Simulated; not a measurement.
# GdS2Rb, PBE0: a self-consistent calculation at fixed positions

Program: an electronic-structure code (development build), plane waves with its own PAW datasets. The cell is a known structure type with other elements put in, at an estimated volume. It was generated, and needn't be a real material.

## Input

Lengths are in Å, energies in eV and positions fractional. Keys for the starting density, mixing and convergence are left out.

```yaml
crystal:
  lattice:
    - [2.05524116, 3.55977923, 0.0]
    - [-2.05524116, 3.55977923, 0.0]
    - [0.0, -2.37318582, 7.5668095]
  atoms:
    - { symbol: Gd, position: [0.5, 0.5, 0.5], spin: 7.0 }
    - { symbol: S, position: [0.2321, 0.2321, 0.6963] }
    - { symbol: S, position: [0.7679, 0.7679, 0.3037] }
    - { symbol: Rb, position: [0.0, 0.0, 0.0] }
kpoints:
  mp_grid: { grid: [2, 2, 1], shift: [0, 0, 0] }
magnetization:
  spin_polarized: true
scf:
  occupations: { method: fermi_dirac, width: 0.0812 }
hamiltonian:
  pseudopotentials: { kind: paw }
  xc: pbe0
basis:
  ecutwfc: 420
```

## Result

The hybrid ran on the mesh above. Its free energy and density were then corrected to a 5×5×3 mesh, by adding the change that a PBE run showed between the two meshes.

- Free energy: -14416.4679 eV per cell, -3604.1170 eV per atom (its zero depends on the PAW datasets)
- Valence electrons: 39
- k-points at the start of the run: 3
- Spin: collinear
- Total spin moment of the cell: about 7.0 μB

Electrons near each atom are the smooth valence density's integral over a sphere (radii in Å: Gd 1.40, S 1.32, Rb 1.40). The spheres may overlap, only waves up to 11 Å⁻¹ are summed, and the values aren't ionic charges. The spin moments are the program's own, from other spheres that don't overlap.

| Atom | Electrons | Spin moment, μB |
|---|---|---|
| Gd 1 | 15.56 | 6.98 |
| S 2 | 5.42 | -0.02 |
| S 3 | 5.42 | -0.02 |
| Rb 4 | 7.49 | 0.00 |

Long-wave Fourier components of the smooth valence density, as its integral over the cell times exp(-iG·r), in electrons:

| h k l | d, Å | Re | Im |
|---|---|---|---|
| 0 0 1 | 7.567 | -11.9 | 0.00 |
| 0 0 2 | 3.783 | 11.7 | 0.00 |
| 0 1 0 | 3.517 | -5.84 | 0.00 |
| 1 1 -1 | 3.517 | -5.84 | 0.00 |
| 1 0 0 | 3.517 | -5.84 | 0.00 |
| 0 1 -1 | 3.397 | 9.80 | 0.00 |
| 1 1 0 | 3.397 | 9.80 | 0.00 |
| 1 0 -1 | 3.397 | 9.80 | 0.00 |
| 0 1 1 | 3.016 | 19.6 | 0.00 |
| 1 1 -2 | 3.016 | 19.5 | 0.00 |
| 1 0 1 | 3.016 | 19.6 | 0.00 |
| 0 1 -2 | 2.801 | -3.43 | 0.00 |
| 1 1 1 | 2.801 | -3.42 | 0.00 |
| 1 0 -2 | 2.801 | -3.43 | 0.00 |

This state isn't known to be the ground state.
